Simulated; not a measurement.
# MnLi2O2, a composed functional: a self-consistent calculation at fixed positions

Program: an electronic-structure code (development build), plane waves with its own PAW datasets. The cell is a known structure type with other elements put in, at an estimated volume. It was generated, and needn't be a real material.

## Input

Lengths are in Å, energies in eV and positions fractional. Keys for the starting density, mixing and convergence are left out.

```yaml
crystal:
  lattice:
    - [0.0, 2.821635, 0.0]
    - [3.800424, 0.0, 0.0]
    - [1.900212, 1.410817, -4.582238]
  atoms:
    - { symbol: Mn, position: [0.0, 0.5, 0.0], spin: 4.5 }
    - { symbol: Li, position: [0.293, 0.793, 0.414], spin: 0.0 }
    - { symbol: Li, position: [0.707, 0.207, 0.586], spin: 0.0 }
    - { symbol: O, position: [0.356, 0.356, 0.288], spin: 0.0 }
    - { symbol: O, position: [0.644, 0.644, 0.712], spin: 0.0 }
kpoints:
  mp_grid: { grid: [7, 5, 4], shift: [0, 0, 0] }
magnetization:
  spin_polarized: true
scf:
  occupations: { method: fermi_dirac }
hamiltonian:
  pseudopotentials: { kind: paw }
  xc:
    exchange: hjs_pbesol
    correlation: pbesol
    exx: { coeff: 0.167, omega: 0.169 }
basis:
  ecutwfc: 420
```

## Result

- Free energy: -5408.6104 eV per cell, -1081.7221 eV per atom (its zero depends on the PAW datasets)
- Energy extrapolated to zero smearing: -5408.6099 eV per cell
- Valence electrons: 33
- k-points at the start of the run: 71
- Spin: collinear
- Total spin moment of the cell: about 3.0 μB

Electrons near each atom are the smooth valence density's integral over a sphere (radii in Å: Mn 1.40, Li 1.40, O 0.95). The spheres may overlap, only waves up to 11 Å⁻¹ are summed, and the values aren't ionic charges. The spin moments are the program's own, from other spheres that don't overlap.

| Atom | Electrons | Spin moment, μB |
|---|---|---|
| Mn 1 | 15.13 | 2.59 |
| Li 2 | 3.75 | 0.00 |
| Li 3 | 3.75 | 0.00 |
| O 4 | 5.77 | 0.04 |
| O 5 | 5.77 | 0.04 |

Long-wave Fourier components of the smooth valence density, as its integral over the cell times exp(-iG·r), in electrons:

| h k l | d, Å | Re | Im |
|---|---|---|---|
| 0 0 1 | 4.582 | 6.00 | 0.00 |
| 0 1 0 | 3.510 | -16.1 | 0.00 |
| 0 1 1 | 3.510 | -16.1 | 0.00 |
| 1 0 0 | 2.697 | 3.60 | 0.00 |
| 1 0 1 | 2.697 | 3.60 | 0.00 |
| 0 1 2 | 2.381 | -4.30 | 0.00 |
| 0 1 -1 | 2.381 | -4.30 | 0.00 |
| 0 0 2 | 2.291 | 3.88 | 0.00 |
| 1 -1 0 | 2.265 | -4.56 | 0.00 |
| 1 1 1 | 2.265 | -4.56 | 0.00 |
| 1 0 -1 | 2.073 | 16.0 | 0.00 |
| 1 0 2 | 2.073 | 16.0 | 0.00 |
| 1 -1 -1 | 2.031 | -6.50 | 0.00 |
| 1 1 0 | 2.031 | -6.50 | 0.00 |

This state isn't known to be the ground state.
